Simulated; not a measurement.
# Li2Mn2O4, PBE with spin-orbit coupling: a self-consistent calculation at fixed positions

Program: an electronic-structure code (development build), plane waves with its own PAW datasets. The cell is strained, with displaced atoms. It was generated, and needn't be a real material.

## Input

Lengths are in Å, energies in eV and positions fractional. Keys for the starting density, mixing and convergence are left out.

```yaml
crystal:
  lattice:
    - [4.675383, 0.002882, 0.005236]
    - [0.003624, 5.896768, -0.004647]
    - [0.003214, -0.002269, 2.870108]
  atoms:
    - { symbol: Li, position: [0.235448, 0.078539, 0.275278] }
    - { symbol: Li, position: [0.753869, 0.910528, 0.761138] }
    - { symbol: Mn, position: [0.205418, 0.641249, 0.271356], spin: 4.5, spin_axis: [0.00112, -0.00079, 1.0] }
    - { symbol: Mn, position: [0.722552, 0.363052, 0.746179], spin: 4.5, spin_axis: [0.00112, -0.00079, 1.0] }
    - { symbol: O, position: [0.752189, 0.15974, 0.278315] }
    - { symbol: O, position: [0.235459, 0.853198, 0.741211] }
    - { symbol: O, position: [0.752524, 0.603122, 0.186472] }
    - { symbol: O, position: [0.257707, 0.402674, 0.75666] }
kpoints:
  mp_grid: { grid: [4, 3, 6], shift: [0.0, 0.5, 0.0] }
magnetization:
  noncollinear: true
  spin_orbit: true
scf:
  occupations: { method: fermi_dirac }
hamiltonian:
  pseudopotentials: { kind: paw_fr }
  xc: pbe
basis:
  ecutwfc: 420
```

## Result

- Free energy: -10481.3162 eV per cell, -1310.1645 eV per atom (its zero depends on the PAW datasets)
- Energy extrapolated to zero smearing: -10481.3030 eV per cell
- Valence electrons: 60
- k-points at the start of the run: 72
- Spin: spinor wavefunctions
- Total spin moment of the cell: about (0.0, 0.1, 0.0) μB

Electrons near each atom are the smooth valence density's integral over a sphere (radii in Å: Li 1.40, Mn 1.40, O 0.95). The spheres may overlap, only waves up to 11 Å⁻¹ are summed, and the values aren't ionic charges. The spin moments are the program's own, under a smooth weight round each atom that overlaps its neighbours', so an atom can show some of a neighbour's spin and they needn't add up to the total.

| Atom | Electrons | Spin moment (x, y, z), μB |
|---|---|---|
| Li 1 | 3.26 | -0.01, 0.00, 0.00 |
| Li 2 | 3.07 | 0.01, 0.00, 0.00 |
| Mn 3 | 14.98 | -3.32, -0.04, 0.12 |
| Mn 4 | 15.15 | 3.29, 0.09, -0.10 |
| O 5 | 5.75 | 0.51, 0.01, -0.01 |
| O 6 | 5.74 | -0.45, -0.01, 0.02 |
| O 7 | 5.67 | 0.09, 0.01, 0.00 |
| O 8 | 5.64 | -0.09, 0.00, 0.01 |

Long-wave Fourier components of the smooth valence density, as its integral over the cell times exp(-iG·r), in electrons:

| h k l | d, Å | Re | Im |
|---|---|---|---|
| 0 1 0 | 5.897 | -15.4 | 0.28 |
| 1 0 0 | 4.675 | 1.97 | 0.34 |
| 1 1 0 | 3.666 | 17.1 | 3.63 |
| 1 -1 0 | 3.661 | -17.2 | -5.03 |
| 0 2 0 | 2.948 | -2.14 | 0.36 |
| 0 0 1 | 2.870 | -0.89 | 0.51 |
| 0 1 -1 | 2.582 | -11.6 | 1.00 |
| 0 1 1 | 2.579 | 9.35 | 0.36 |
| 1 2 0 | 2.495 | -5.96 | -4.68 |
| 1 -2 0 | 2.493 | 5.29 | 3.39 |
| 1 0 1 | 2.448 | -6.06 | -1.84 |
| 1 0 -1 | 2.443 | 5.40 | 6.25 |
| 2 0 0 | 2.338 | -33.2 | -7.82 |
| 1 -1 1 | 2.262 | 8.72 | 1.71 |

This state isn't known to be the ground state.
